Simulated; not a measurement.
# Ce2Ge4Si2Li, r2SCAN: a self-consistent calculation at fixed positions

Program: an electronic-structure code (development build), plane waves with its own PAW datasets. The cell is a known structure type with other elements put in, at an estimated volume. It was generated, and needn't be a real material.

## Input

Lengths are in Å, energies in eV and positions fractional. Keys for the starting density, mixing and convergence are left out.

```yaml
crystal:
  lattice:
    - [4.10323668, 0.0, 0.0]
    - [2.05161784, -10.42454835, 0.0]
    - [0.0, 0.0, -4.32511337]
  atoms:
    - { symbol: Ce, position: [0.16537, 0.66926, 0.0] }
    - { symbol: Ce, position: [0.83463, 0.33074, 0.0] }
    - { symbol: Ge, position: [0.05651, 0.88698, 0.5] }
    - { symbol: Ge, position: [0.94349, 0.11302, 0.5] }
    - { symbol: Ge, position: [0.4433, 0.1134, 0.0] }
    - { symbol: Ge, position: [0.5567, 0.8866, 0.0] }
    - { symbol: Si, position: [0.28647, 0.42706, 0.5] }
    - { symbol: Si, position: [0.71353, 0.57294, 0.5] }
    - { symbol: Li, position: [0.0, 0.0, 0.0] }
kpoints:
  mp_grid: { grid: [5, 2, 4], shift: [0.0, 0.5, 0.0] }
magnetization:
  spin_polarized: true
scf:
  occupations: { method: fermi_dirac }
hamiltonian:
  pseudopotentials: { kind: paw }
  xc: r2scan
basis:
  ecutwfc: 500
```

## Result

- Free energy: -31877.4114 eV per cell, -3541.9346 eV per atom (its zero depends on the PAW datasets)
- Energy extrapolated to zero smearing: -31877.3204 eV per cell
- Valence electrons: 91
- k-points at the start of the run: 20 (the crystal's symmetry wasn't imposed)
- Spin: collinear
- Total spin moment of the cell: about 0.0 μB

Electrons near each atom are the smooth valence density's integral over a sphere (radii in Å: Ce 1.40, Ge 1.40, Si 1.40, Li 1.40). The spheres may overlap, only waves up to 11 Å⁻¹ are summed, and the values aren't ionic charges. The spin moments are the program's own, from other spheres that don't overlap.

| Atom | Electrons | Spin moment, μB |
|---|---|---|
| Ce 1 | 9.32 | -0.81 |
| Ce 2 | 9.32 | 0.81 |
| Ge 3 | 12.98 | 0.00 |
| Ge 4 | 12.98 | 0.00 |
| Ge 5 | 13.04 | 0.00 |
| Ge 6 | 13.04 | 0.00 |
| Si 7 | 3.25 | -0.01 |
| Si 8 | 3.25 | 0.01 |
| Li 9 | 3.74 | 0.00 |

Long-wave Fourier components of the smooth valence density, as its integral over the cell times exp(-iG·r), in electrons:

| h k l | d, Å | Re | Im |
|---|---|---|---|
| 0 1 0 | 10.425 | 26.6 | 0.00 |
| 0 2 0 | 5.212 | 3.87 | 0.00 |
| 0 0 1 | 4.325 | 12.5 | 0.00 |
| 1 0 0 | 4.026 | 8.15 | 0.00 |
| 1 1 0 | 4.026 | 8.14 | 0.00 |
| 0 1 1 | 3.995 | -0.75 | 0.00 |
| 0 1 -1 | 3.995 | -0.75 | 0.00 |
| 1 -1 0 | 3.533 | -7.25 | 0.00 |
| 1 2 0 | 3.533 | -7.25 | 0.00 |
| 0 3 0 | 3.475 | -9.71 | 0.00 |
| 0 2 1 | 3.328 | -5.39 | 0.00 |
| 0 2 -1 | 3.328 | -5.39 | 0.00 |
| 1 0 1 | 2.947 | -29.1 | 0.00 |
| 1 0 -1 | 2.947 | -29.1 | 0.00 |

This state isn't known to be the ground state. An open f shell has many self-consistent states, and a run often ends in a higher one.
